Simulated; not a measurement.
# V2Cl6Rb2, r2SCAN: a self-consistent calculation at fixed positions

Program: an electronic-structure code (development build), plane waves with its own PAW datasets. The cell is a known structure type with other elements put in, at an estimated volume. It was generated, and needn't be a real material.

## Input

Lengths are in Å, energies in eV and positions fractional. Keys for the starting density, mixing and convergence are left out.

```yaml
crystal:
  lattice:
    - [5.15555603, 0.0, 0.0]
    - [0.0, 5.15555603, 0.0]
    - [0.0, 0.0, 10.31111206]
  atoms:
    - { symbol: V, position: [0.0, 0.0, 0.0], spin: 3.0 }
    - { symbol: V, position: [0.0, 0.0, 0.5], spin: -3.0 }
    - { symbol: Cl, position: [0.5, 0.0, 0.0] }
    - { symbol: Cl, position: [0.5, 0.0, 0.5] }
    - { symbol: Cl, position: [0.0, 0.5, 0.0] }
    - { symbol: Cl, position: [0.0, 0.5, 0.5] }
    - { symbol: Cl, position: [0.0, 0.0, 0.25] }
    - { symbol: Cl, position: [0.0, 0.0, 0.75] }
    - { symbol: Rb, position: [0.5, 0.5, 0.25] }
    - { symbol: Rb, position: [0.5, 0.5, 0.75] }
kpoints:
  mp_grid: { grid: [4, 4, 2], shift: [0.5, 0.5, 0.0] }
magnetization:
  spin_polarized: true
scf:
  occupations: { method: fermi_dirac, width: 0.0823 }
hamiltonian:
  pseudopotentials: { kind: paw }
  xc: r2scan
basis:
  ecutwfc: 500
```

## Result

- Free energy: -18910.2586 eV per cell, -1891.0259 eV per atom (its zero depends on the PAW datasets)
- Energy extrapolated to zero smearing: -18910.2586 eV per cell
- Valence electrons: 86
- k-points at the start of the run: 6
- Spin: collinear
- Total spin moment of the cell: about 0.0 μB

Electrons near each atom are the smooth valence density's integral over a sphere (radii in Å: V 1.40, Cl 1.28, Rb 1.40). The spheres may overlap, only waves up to 11 Å⁻¹ are summed, and the values aren't ionic charges. The spin moments are the program's own, from other spheres that don't overlap.

| Atom | Electrons | Spin moment, μB |
|---|---|---|
| V 1 | 11.70 | 2.56 |
| V 2 | 11.70 | -2.56 |
| Cl 3 | 6.25 | 0.01 |
| Cl 4 | 6.25 | -0.01 |
| Cl 5 | 6.25 | 0.01 |
| Cl 6 | 6.25 | -0.01 |
| Cl 7 | 6.25 | 0.00 |
| Cl 8 | 6.25 | 0.00 |
| Rb 9 | 7.43 | 0.00 |
| Rb 10 | 7.43 | 0.00 |

Long-wave Fourier components of the smooth valence density, as its integral over the cell times exp(-iG·r), in electrons:

| h k l | d, Å | Re | Im |
|---|---|---|---|
| 0 0 2 | 5.156 | 19.6 | 0.00 |
| 0 1 0 | 5.156 | 19.6 | 0.00 |
| 1 0 0 | 5.156 | 19.6 | 0.00 |
| 0 1 2 | 3.646 | 19.9 | 0.00 |
| 0 1 -2 | 3.646 | 19.9 | 0.00 |
| 1 0 2 | 3.646 | 19.9 | 0.00 |
| 1 0 -2 | 3.646 | 19.9 | 0.00 |
| 1 1 0 | 3.646 | 19.9 | 0.00 |
| 1 -1 0 | 3.646 | 19.9 | 0.00 |
| 1 1 2 | 2.977 | -12.6 | 0.00 |
| 1 1 -2 | 2.977 | -12.6 | 0.00 |
| 1 -1 2 | 2.977 | -12.6 | 0.00 |
| 1 -1 -2 | 2.977 | -12.6 | 0.00 |
| 0 0 4 | 2.578 | 37.9 | 0.00 |

This state isn't known to be the ground state.
